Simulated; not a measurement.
# Ca2Ag4As4, PBE: a self-consistent calculation at fixed positions

Program: an electronic-structure code (development build), plane waves with its own PAW datasets. The cell is a known structure type with other elements put in, then strained and with its atoms displaced. It was generated, and needn't be a real material.

## Input

Lengths are in Å, energies in eV and positions fractional. Keys for the starting density, mixing and convergence are left out.

```yaml
crystal:
  lattice:
    - [1.987046, 3.40345, 0.024963]
    - [-1.973163, 3.395434, 0.031423]
    - [-0.027963, 0.140902, 17.099911]
  atoms:
    - { symbol: Ca, position: [0.092503, 0.909168, 0.498625] }
    - { symbol: Ca, position: [0.003898, 0.955995, 0.005782] }
    - { symbol: Ag, position: [0.637562, 0.671655, 0.330478] }
    - { symbol: Ag, position: [0.338384, 0.342553, 0.830524] }
    - { symbol: Ag, position: [0.718716, 0.620686, 0.163856] }
    - { symbol: Ag, position: [0.394832, 0.369556, 0.672482] }
    - { symbol: As, position: [0.327133, 0.362132, 0.39542] }
    - { symbol: As, position: [0.619194, 0.665967, 0.904163] }
    - { symbol: As, position: [0.240896, 0.342265, 0.10848] }
    - { symbol: As, position: [0.69105, 0.665406, 0.589821] }
kpoints:
  mp_grid: { grid: [5, 5, 1], shift: [0.5, 0.0, 0.0] }
magnetization:
  spin_polarized: false
scf:
  occupations: { method: cold, width: 0.0952 }
  lower_state_search: "off"
hamiltonian:
  pseudopotentials: { kind: paw }
  xc: pbe
basis:
  ecutwfc: 420
```

## Result

- Free energy: -53418.0584 eV per cell, -5341.8058 eV per atom (its zero depends on the PAW datasets)
- Energy extrapolated to zero smearing: -53418.0599 eV per cell
- Valence electrons: 156
- k-points at the start of the run: 13
- Spin: not polarised

Electrons near each atom are the smooth valence density's integral over a sphere (radii in Å: Ca 1.40, Ag 1.40, As 1.40). The spheres may overlap, only waves up to 11 Å⁻¹ are summed, and the values aren't ionic charges.

| Atom | Electrons |
|---|---|
| Ca 1 | 8.74 |
| Ca 2 | 8.63 |
| Ag 3 | 18.13 |
| Ag 4 | 18.07 |
| Ag 5 | 18.46 |
| Ag 6 | 18.01 |
| As 7 | 14.21 |
| As 8 | 14.13 |
| As 9 | 14.73 |
| As 10 | 14.14 |

Long-wave Fourier components of the smooth valence density, as its integral over the cell times exp(-iG·r), in electrons:

| h k l | d, Å | Re | Im |
|---|---|---|---|
| 0 0 1 | 17.098 | 0.34 | -2.00 |
| 0 0 2 | 8.549 | -1.72 | -0.52 |
| 0 0 3 | 5.699 | -2.49 | -1.73 |
| 0 0 4 | 4.274 | -51.7 | -1.66 |
| 1 0 0 | 3.428 | -34.6 | -2.81 |
| 0 0 5 | 3.420 | -3.49 | 9.84 |
| 0 1 0 | 3.416 | -46.1 | 6.50 |
| 1 1 0 | 3.399 | -27.1 | -0.37 |
| 1 0 1 | 3.365 | 22.4 | -9.86 |
| 1 0 -1 | 3.358 | -8.86 | 10.1 |
| 0 1 1 | 3.357 | 16.7 | -3.14 |
| 1 1 1 | 3.344 | -28.7 | 5.96 |
| 0 1 -1 | 3.342 | -15.5 | -5.27 |
| 1 1 -1 | 3.323 | 18.1 | -13.6 |

This state isn't known to be the ground state.
